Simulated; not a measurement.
# Tl4Mo2O8, PBE: a self-consistent calculation at fixed positions

Program: an electronic-structure code (development build), plane waves with its own PAW datasets. The cell is disordered. It was generated, and needn't be a real material.

## Input

Lengths are in Å, energies in eV and positions fractional. Keys for the starting density, mixing and convergence are left out.

```yaml
crystal:
  lattice:
    - [5.844656, 0.254906, 0.292066]
    - [-0.308499, 6.65154, -1.13115]
    - [-0.476008, -0.589267, 7.712873]
  atoms:
    - { symbol: Tl, position: [0.75564, 0.418602, 0.302174] }
    - { symbol: Tl, position: [0.57672, 0.304812, 0.808006] }
    - { symbol: Tl, position: [0.135194, 0.517548, 0.65009] }
    - { symbol: Tl, position: [0.343774, 0.7123, 0.057244] }
    - { symbol: Mo, position: [0.660485, 0.913445, 0.465839] }
    - { symbol: Mo, position: [0.04071, 0.036918, 0.873495] }
    - { symbol: O, position: [0.533552, 0.887933, 0.807797] }
    - { symbol: O, position: [0.369283, 0.269331, 0.105957] }
    - { symbol: O, position: [0.681415, 0.611179, 0.652418] }
    - { symbol: O, position: [0.212314, 0.504009, 0.301072] }
    - { symbol: O, position: [0.009887, 0.943707, 0.239308] }
    - { symbol: O, position: [0.811724, 0.74716, 0.028295] }
    - { symbol: O, position: [0.644908, 0.031219, 0.13516] }
    - { symbol: O, position: [0.334764, 0.090733, 0.293924] }
kpoints:
  mp_grid: { grid: [3, 3, 3], shift: [0.5, 0.0, 0.0] }
magnetization:
  spin_polarized: false
scf:
  occupations: { method: fermi_dirac }
  lower_state_search: "off"
hamiltonian:
  pseudopotentials: { kind: paw }
  xc: pbe
basis:
  ecutwfc: 420
```

## Result

- Free energy: -60191.5178 eV per cell, -4299.3941 eV per atom (its zero depends on the PAW datasets)
- Energy extrapolated to zero smearing: -60191.1521 eV per cell
- Valence electrons: 128
- k-points at the start of the run: 14
- Spin: not polarised

Electrons near each atom are the smooth valence density's integral over a sphere (radii in Å: Tl 1.40, Mo 1.40, O 0.95). The spheres may overlap, only waves up to 11 Å⁻¹ are summed, and the values aren't ionic charges.

| Atom | Electrons |
|---|---|
| Tl 1 | 11.07 |
| Tl 2 | 11.12 |
| Tl 3 | 11.11 |
| Tl 4 | 11.09 |
| Mo 5 | 11.84 |
| Mo 6 | 11.86 |
| O 7 | 5.24 |
| O 8 | 5.22 |
| O 9 | 5.30 |
| O 10 | 5.26 |
| O 11 | 5.21 |
| O 12 | 5.22 |
| O 13 | 5.21 |
| O 14 | 5.20 |

Long-wave Fourier components of the smooth valence density, as its integral over the cell times exp(-iG·r), in electrons:

| h k l | d, Å | Re | Im |
|---|---|---|---|
| 0 0 1 | 7.525 | 10.7 | -4.22 |
| 0 1 0 | 6.558 | 3.94 | 4.97 |
| 1 0 0 | 5.856 | -11.8 | 6.67 |
| 0 1 -1 | 5.659 | 11.7 | 3.92 |
| 1 0 -1 | 4.663 | -0.84 | -11.0 |
| 1 0 1 | 4.581 | -3.72 | -9.39 |
| 0 1 1 | 4.446 | 9.97 | -3.73 |
| 1 -1 0 | 4.401 | 0.82 | 3.80 |
| 1 1 0 | 4.336 | -2.84 | 9.52 |
| 1 1 -1 | 4.071 | 18.1 | -3.81 |
| 1 -1 1 | 4.068 | 5.03 | -3.63 |
| 0 0 2 | 3.762 | -14.3 | 2.45 |
| 0 1 -2 | 3.663 | -3.00 | 4.28 |
| 1 -1 -1 | 3.577 | 10.7 | -10.1 |

This state isn't known to be the ground state.
